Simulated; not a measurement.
# Cu4Ge2O8, a composed functional: a self-consistent calculation at fixed positions

Program: an electronic-structure code (development build), plane waves with its own PAW datasets. The cell is a slab in vacuum. It was generated, and needn't be a real material.

## Input

Lengths are in Å, energies in eV and positions fractional. Keys for the starting density, mixing and convergence are left out.

```yaml
crystal:
  lattice:
    - [5.753832, 0.0, 0.0]
    - [3.003648, -5.84334, 0.0]
    - [0.0, 0.0, 21.22353144]
  atoms:
    - { symbol: Cu, position: [0.715115, 0.101357, 0.5126478] }
    - { symbol: Cu, position: [0.209484, 0.616181, 0.51824741] }
    - { symbol: Cu, position: [0.194108, 0.107788, 0.5166623] }
    - { symbol: Cu, position: [0.347332, 0.34541, 0.40049885] }
    - { symbol: Ge, position: [0.752777, 0.523264, 0.59950115] }
    - { symbol: Ge, position: [0.693804, 0.648709, 0.42269954] }
    - { symbol: O, position: [0.513022, 0.494877, 0.45553373] }
    - { symbol: O, position: [0.030466, 0.999472, 0.4544176] }
    - { symbol: O, position: [0.027092, 0.503123, 0.45420209] }
    - { symbol: O, position: [0.881384, 0.266043, 0.56590348] }
    - { symbol: O, position: [0.920483, 0.715055, 0.57522923] }
    - { symbol: O, position: [0.547212, 0.954731, 0.46541233] }
    - { symbol: O, position: [0.401825, 0.690971, 0.57377392] }
    - { symbol: O, position: [0.399455, 0.225916, 0.57420739] }
kpoints:
  mp_grid: { grid: [4, 3, 1], shift: [0.5, 0.0, 0.0] }
magnetization:
  spin_polarized: false
scf:
  occupations: { method: methfessel_paxton, width: 0.0106 }
  lower_state_search: "off"
hamiltonian:
  pseudopotentials: { kind: paw }
  xc: { exchange: r2scan, correlation: pbe }
efield:
  axis: 3
  dipole_correction: true
basis:
  ecutwfc: 500
```

## Result

- Free energy: -39658.9265 eV per cell, -2832.7805 eV per atom (its zero depends on the PAW datasets)
- Energy extrapolated to zero smearing: -39658.9263 eV per cell
- Valence electrons: 152
- k-points at the start of the run: 6
- Spin: not polarised

Electrons near each atom are the smooth valence density's integral over a sphere (radii in Å: Cu 1.40, Ge 1.40, O 0.95). The spheres may overlap, only waves up to 11 Å⁻¹ are summed, and the values aren't ionic charges.

| Atom | Electrons |
|---|---|
| Cu 1 | 18.55 |
| Cu 2 | 18.87 |
| Cu 3 | 18.65 |
| Cu 4 | 18.20 |
| Ge 5 | 13.74 |
| Ge 6 | 13.30 |
| O 7 | 5.65 |
| O 8 | 5.49 |
| O 9 | 5.68 |
| O 10 | 5.81 |
| O 11 | 5.54 |
| O 12 | 5.59 |
| O 13 | 5.61 |
| O 14 | 5.42 |

Long-wave Fourier components of the smooth valence density, as the integral over the cell of the density times exp(-iG·r), in electrons:

| h k l | d, Å | Re | Im |
|---|---|---|---|
| 0 0 1 | 21.224 | -140 | 0.46 |
| 0 0 2 | 10.612 | 107 | -1.67 |
| 0 0 3 | 7.074 | -64.0 | 4.05 |
| 0 1 0 | 5.843 | -17.6 | -11.1 |
| 0 1 1 | 5.634 | 8.31 | 12.3 |
| 0 1 -1 | 5.634 | 16.2 | 7.71 |
| 0 0 4 | 5.306 | 24.4 | -7.47 |
| 1 1 0 | 5.206 | -4.73 | 9.43 |
| 0 1 2 | 5.119 | 7.00 | -11.7 |
| 0 1 -2 | 5.119 | -3.56 | -2.90 |
| 1 0 0 | 5.117 | -7.14 | -6.93 |
| 1 1 1 | 5.056 | 12.0 | -3.61 |
| 1 1 -1 | 5.056 | -6.87 | -15.4 |
| 1 0 1 | 4.975 | -2.40 | 15.4 |

This state isn't known to be the ground state.
